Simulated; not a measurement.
# Ag4Ta2Se8K2, PBE: a self-consistent calculation at fixed positions

Program: an electronic-structure code (development build), plane waves with its own PAW datasets. The cell matches entry 1509660 of the Crystallography Open Database, at 0.979 times its volume per atom.

## Input

Lengths are in Å, energies in eV and positions fractional. Keys for the starting density, mixing and convergence are left out.

```yaml
crystal:
  lattice:
    - [-7.756341, 0.0, 0.0]
    - [0.0, 0.0, 5.690711]
    - [0.0, 9.436354, 2.845356]
  atoms:
    - { symbol: Ag, position: [0.75, 0.80683, 0.21514] }
    - { symbol: Ag, position: [0.25, 0.02197, 0.78486] }
    - { symbol: Ta, position: [0.75, 0.29605, 0.22026] }
    - { symbol: Ta, position: [0.25, 0.51631, 0.77974] }
    - { symbol: Se, position: [0.75, 0.43802, 0.42476] }
    - { symbol: Se, position: [0.25, 0.86278, 0.57524] }
    - { symbol: K, position: [0.75, 0.83527, 0.63326] }
    - { symbol: K, position: [0.25, 0.46853, 0.36674] }
    - { symbol: Se, position: [0.75, 0.64392, 0.0073] }
    - { symbol: Se, position: [0.25, 0.65122, 0.9927] }
    - { symbol: Ag, position: [0.0, 0.3881, 0.0] }
    - { symbol: Ag, position: [0.5, 0.3881, 0.0] }
    - { symbol: Se, position: [0.00584, 0.04716, 0.21884] }
    - { symbol: Se, position: [0.99416, 0.266, 0.78116] }
    - { symbol: Se, position: [0.49416, 0.04716, 0.21884] }
    - { symbol: Se, position: [0.50584, 0.266, 0.78116] }
kpoints:
  mp_grid: { grid: [3, 4, 2], shift: [0.0, 0.0, 0.5] }
magnetization:
  spin_polarized: false
scf:
  occupations: { method: fermi_dirac }
  lower_state_search: "off"
hamiltonian:
  pseudopotentials: { kind: paw }
  xc: pbe
basis:
  ecutwfc: 420
```

## Result

- Free energy: -97062.9138 eV per cell, -6066.4321 eV per atom (its zero depends on the PAW datasets)
- Energy extrapolated to zero smearing: -97062.9137 eV per cell
- Valence electrons: 248
- k-points at the start of the run: 8
- Spin: not polarised

Electrons near each atom are the smooth valence density's integral over a sphere (radii in Å: Ag 1.40, Ta 1.40, Se 1.40, K 1.40). The spheres may overlap, only waves up to 11 Å⁻¹ are summed, and the values aren't ionic charges.

| Atom | Electrons |
|---|---|
| Ag 1 | 18.48 |
| Ag 2 | 18.48 |
| Ta 3 | 11.50 |
| Ta 4 | 11.50 |
| Se 5 | 15.18 |
| Se 6 | 15.18 |
| K 7 | 7.80 |
| K 8 | 7.80 |
| Se 9 | 15.36 |
| Se 10 | 15.36 |
| Ag 11 | 18.50 |
| Ag 12 | 18.50 |
| Se 13 | 15.26 |
| Se 14 | 15.26 |
| Se 15 | 15.26 |
| Se 16 | 15.26 |

Long-wave Fourier components of the smooth valence density, as its integral over the cell times exp(-iG·r), in electrons:

| h k l | d, Å | Re | Im |
|---|---|---|---|
| 0 0 1 | 9.436 | 52.7 | 0.00 |
| 1 0 1 | 5.992 | 55.4 | 0.00 |
| 1 0 -1 | 5.992 | -55.4 | 0.00 |
| 0 1 0 | 5.448 | -16.2 | -20.6 |
| 0 1 1 | 5.448 | -16.2 | -20.6 |
| 0 0 2 | 4.718 | -23.3 | 0.00 |
| 1 1 1 | 4.458 | -2.36 | 16.1 |
| 1 -1 -1 | 4.458 | 2.36 | 16.1 |
| 1 1 0 | 4.458 | 2.36 | -16.1 |
| 1 -1 0 | 4.458 | -2.36 | -16.1 |
| 0 1 2 | 4.220 | -39.7 | -4.18 |
| 0 1 -1 | 4.220 | -39.7 | -4.18 |
| 1 0 2 | 4.031 | 12.2 | 0.00 |
| 1 0 -2 | 4.031 | -12.2 | 0.00 |

This state isn't known to be the ground state.
